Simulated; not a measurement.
# Sn4Nd4Ni4, a composed functional: a self-consistent calculation at fixed positions

Program: an electronic-structure code (development build), plane waves with its own PAW datasets. The cell is strained, with displaced atoms. It was generated, and needn't be a real material.

## Input

Lengths are in Å, energies in eV and positions fractional. Keys for the starting density, mixing and convergence are left out.

```yaml
crystal:
  lattice:
    - [7.207638, -0.000923, 0.00599]
    - [-0.000569, 4.508645, 0.010422]
    - [0.006317, 0.017832, 7.745979]
  atoms:
    - { symbol: Sn, position: [0.308497, 0.264226, 0.415938] }
    - { symbol: Sn, position: [0.19738, 0.749472, 0.898267] }
    - { symbol: Sn, position: [0.809998, 0.255822, 0.090092] }
    - { symbol: Sn, position: [0.685634, 0.741435, 0.592913] }
    - { symbol: Nd, position: [0.002771, 0.259753, 0.694167] }
    - { symbol: Nd, position: [0.490143, 0.742717, 0.192979] }
    - { symbol: Nd, position: [0.484798, 0.264062, 0.800287] }
    - { symbol: Nd, position: [0.990598, 0.727898, 0.285451] }
    - { symbol: Ni, position: [0.200965, 0.240354, 0.097442] }
    - { symbol: Ni, position: [0.301383, 0.759773, 0.602818] }
    - { symbol: Ni, position: [0.703381, 0.238805, 0.399848] }
    - { symbol: Ni, position: [0.801312, 0.755679, 0.918834] }
kpoints:
  mp_grid: { grid: [3, 4, 3], shift: [0.0, 0.5, 0.0] }
magnetization:
  spin_polarized: false
scf:
  occupations: { method: fermi_dirac }
  lower_state_search: "off"
hamiltonian:
  pseudopotentials: { kind: paw }
  xc:
    exchange: { pbe: { weight: 1.0, kappa: 0.592, mu: 0.2744 } }
    correlation: lda
basis:
  ecutwfc: 420
```

## Result

- Free energy: -77807.1279 eV per cell, -6483.9273 eV per atom (its zero depends on the PAW datasets)
- Energy extrapolated to zero smearing: -77806.2041 eV per cell
- Valence electrons: 184
- k-points at the start of the run: 18
- Spin: not polarised

Electrons near each atom are the smooth valence density's integral over a sphere (radii in Å: Sn 1.40, Nd 1.40, Ni 1.38). The spheres may overlap, only waves up to 11 Å⁻¹ are summed, and the values aren't ionic charges.

| Atom | Electrons |
|---|---|
| Sn 1 | 12.56 |
| Sn 2 | 12.61 |
| Sn 3 | 12.61 |
| Sn 4 | 12.51 |
| Nd 5 | 11.65 |
| Nd 6 | 11.65 |
| Nd 7 | 11.66 |
| Nd 8 | 11.65 |
| Ni 9 | 17.62 |
| Ni 10 | 17.74 |
| Ni 11 | 17.63 |
| Ni 12 | 17.63 |

Long-wave Fourier components of the smooth valence density, as its integral over the cell times exp(-iG·r), in electrons:

| h k l | d, Å | Re | Im |
|---|---|---|---|
| 0 0 1 | 7.746 | 1.98 | -0.15 |
| 1 0 0 | 7.208 | -0.46 | -1.68 |
| 1 0 1 | 5.281 | 21.7 | -0.99 |
| 1 0 -1 | 5.272 | 13.4 | 2.26 |
| 0 1 0 | 4.509 | -1.61 | 0.02 |
| 0 1 1 | 3.904 | -22.8 | 2.63 |
| 0 1 -1 | 3.889 | 23.9 | 1.99 |
| 0 0 2 | 3.873 | 9.94 | -3.92 |
| 1 -1 0 | 3.823 | 0.30 | 0.96 |
| 1 1 0 | 3.822 | -0.97 | -1.27 |
| 2 0 0 | 3.604 | -44.2 | 4.47 |
| 1 1 1 | 3.434 | -14.5 | 1.85 |
| 1 -1 -1 | 3.432 | 18.0 | -2.01 |
| 1 -1 1 | 3.424 | 18.0 | -1.83 |

This state isn't known to be the ground state.
